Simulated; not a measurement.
# Pd3Tl3Ce3, PBEsol: a self-consistent calculation at fixed positions

Program: an electronic-structure code (development build), plane waves with its own PAW datasets. The cell matches entry 1524360 of the Crystallography Open Database, at 1.013 times its volume per atom.

## Input

Lengths are in Å, energies in eV and positions fractional. Keys for the starting density, mixing and convergence are left out.

```yaml
crystal:
  lattice:
    - [7.87474659, 0.0, 0.0]
    - [-3.9373733, 6.81973144, 0.0]
    - [0.0, 0.0, 3.98056387]
  atoms:
    - { symbol: Pd, position: [0.0, 0.0, 0.5], spin: -1.0 }
    - { symbol: Tl, position: [0.245, 0.0, 0.0], spin: 0.0 }
    - { symbol: Tl, position: [0.755, 0.755, 0.0], spin: 0.0 }
    - { symbol: Tl, position: [0.0, 0.245, 0.0], spin: 0.0 }
    - { symbol: Pd, position: [0.3333, 0.6667, 0.0], spin: -1.0 }
    - { symbol: Pd, position: [0.6667, 0.3333, 0.0], spin: -1.0 }
    - { symbol: Ce, position: [0.585, 0.0, 0.5], spin: 1.0 }
    - { symbol: Ce, position: [0.415, 0.415, 0.5], spin: 1.0 }
    - { symbol: Ce, position: [0.0, 0.585, 0.5], spin: 1.0 }
  symmetry: { detect: false, time_reversal: true }
kpoints:
  mp_grid: { grid: [3, 3, 5], shift: [0.0, 0.0, 0.5] }
magnetization:
  spin_polarized: true
scf:
  occupations: { method: cold, width: 0.0111 }
  lower_state_search: "off"
hamiltonian:
  pseudopotentials: { kind: paw }
  xc: pbesol
basis:
  ecutwfc: 420
```

## Result

- Free energy: -74066.2476 eV per cell, -8229.5831 eV per atom (its zero depends on the PAW datasets)
- Energy extrapolated to zero smearing: -74066.2475 eV per cell
- Valence electrons: 129
- k-points at the start of the run: 23
- Spin: collinear
- Total spin moment of the cell: about 2.0 μB

Electrons near each atom are the smooth valence density's integral over a sphere (radii in Å: Pd 1.40, Tl 1.40, Ce 1.40). The spheres may overlap, only waves up to 11 Å⁻¹ are summed, and the values aren't ionic charges. The spin moments are the program's own, from other spheres that don't overlap.

| Atom | Electrons | Spin moment, μB |
|---|---|---|
| Pd 1 | 17.38 | -0.02 |
| Tl 2 | 11.43 | 0.00 |
| Tl 3 | 11.43 | 0.00 |
| Tl 4 | 11.43 | 0.00 |
| Pd 5 | 17.27 | -0.02 |
| Pd 6 | 17.27 | -0.02 |
| Ce 7 | 9.29 | 0.64 |
| Ce 8 | 9.29 | 0.64 |
| Ce 9 | 9.29 | 0.64 |

Long-wave Fourier components of the smooth valence density, as its integral over the cell times exp(-iG·r), in electrons:

| h k l | d, Å | Re | Im |
|---|---|---|---|
| 0 1 0 | 6.820 | 5.03 | 0.00 |
| 1 -1 0 | 6.820 | 5.01 | 0.00 |
| 1 0 0 | 6.820 | 5.03 | 0.00 |
| 0 0 1 | 3.981 | 20.6 | 0.00 |
| 1 -2 0 | 3.937 | 25.2 | -4.59 |
| 1 1 0 | 3.937 | 25.2 | -4.59 |
| 2 -1 0 | 3.937 | 25.2 | 4.59 |
| 0 1 1 | 3.438 | -13.3 | 0.00 |
| 0 1 -1 | 3.438 | -13.3 | 0.00 |
| 1 -1 1 | 3.438 | -13.3 | 0.00 |
| 1 -1 -1 | 3.438 | -13.3 | 0.00 |
| 1 0 1 | 3.438 | -13.3 | 0.00 |
| 1 0 -1 | 3.438 | -13.3 | 0.00 |
| 0 2 0 | 3.410 | 3.00 | 0.00 |

This state isn't known to be the ground state. An open f shell has many self-consistent states, and a run often ends in a higher one.
